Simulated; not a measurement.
# O8W2Co2, PBE: a self-consistent calculation at fixed positions

Program: an electronic-structure code (development build), plane waves with its own PAW datasets. The cell is a slab in vacuum. It was generated, and needn't be a real material.

## Input

Lengths are in Å, energies in eV and positions fractional. Keys for the starting density, mixing and convergence are left out.

```yaml
crystal:
  lattice:
    - [4.747163, 0.0, 0.0]
    - [0.033111, -4.992462, 0.0]
    - [0.0, 0.0, 21.85285169]
  atoms:
    - { symbol: O, position: [0.26038, 0.395204, 0.40757189] }
    - { symbol: O, position: [0.743209, 0.10552, 0.39648385] }
    - { symbol: O, position: [0.747173, 0.623177, 0.46796873] }
    - { symbol: O, position: [0.247568, 0.895488, 0.46720335] }
    - { symbol: W, position: [0.020386, 0.259919, 0.61103475] }
    - { symbol: W, position: [0.008343, 0.757503, 0.51876815] }
    - { symbol: O, position: [0.213025, 0.940024, 0.59489376] }
    - { symbol: O, position: [0.771231, 0.544472, 0.59093101] }
    - { symbol: O, position: [0.773511, 0.085869, 0.53663952] }
    - { symbol: O, position: [0.209159, 0.445239, 0.53628459] }
    - { symbol: Co, position: [0.49782, 0.25548, 0.48322622] }
    - { symbol: Co, position: [0.517088, 0.763306, 0.38896525] }
kpoints:
  mp_grid: { grid: [4, 4, 1], shift: [0.0, 0.0, 0.0] }
magnetization:
  spin_polarized: false
scf:
  occupations: { method: cold, width: 0.042 }
  lower_state_search: "off"
hamiltonian:
  pseudopotentials: { kind: paw }
  xc: pbe
efield:
  axis: 3
  dipole_correction: true
basis:
  ecutwfc: 420
```

## Result

- Free energy: -35547.9428 eV per cell, -2962.3286 eV per atom (its zero depends on the PAW datasets)
- Energy extrapolated to zero smearing: -35547.9421 eV per cell
- Valence electrons: 110
- k-points at the start of the run: 10
- Spin: not polarised

Electrons near each atom are the smooth valence density's integral over a sphere (radii in Å: O 0.95, W 1.40, Co 1.39). The spheres may overlap, only waves up to 11 Å⁻¹ are summed, and the values aren't ionic charges.

| Atom | Electrons |
|---|---|
| O 1 | 5.32 |
| O 2 | 5.31 |
| O 3 | 5.70 |
| O 4 | 5.75 |
| W 5 | 12.70 |
| W 6 | 13.67 |
| O 7 | 5.70 |
| O 8 | 5.66 |
| O 9 | 5.66 |
| O 10 | 5.77 |
| Co 11 | 16.46 |
| Co 12 | 16.01 |

Long-wave Fourier components of the smooth valence density, as its integral over the cell times exp(-iG·r), in electrons:

| h k l | d, Å | Re | Im |
|---|---|---|---|
| 0 0 1 | 21.853 | -97.0 | -2.22 |
| 0 0 2 | 10.926 | 64.0 | 3.47 |
| 0 0 3 | 7.284 | -25.6 | -2.99 |
| 0 0 4 | 5.463 | -2.97 | 0.76 |
| 0 1 0 | 4.992 | 0.32 | -0.89 |
| 0 1 1 | 4.867 | 9.80 | -0.29 |
| 0 1 -1 | 4.867 | -9.76 | 2.74 |
| 1 0 0 | 4.747 | -5.29 | -0.20 |
| 1 0 1 | 4.639 | 6.82 | 20.7 |
| 1 0 -1 | 4.639 | 2.50 | -19.8 |
| 0 1 2 | 4.541 | -14.7 | -0.02 |
| 0 1 -2 | 4.541 | 13.1 | -4.41 |
| 0 0 5 | 4.371 | 13.2 | 2.12 |
| 1 0 2 | 4.354 | -5.92 | -32.8 |

This state isn't known to be the ground state.
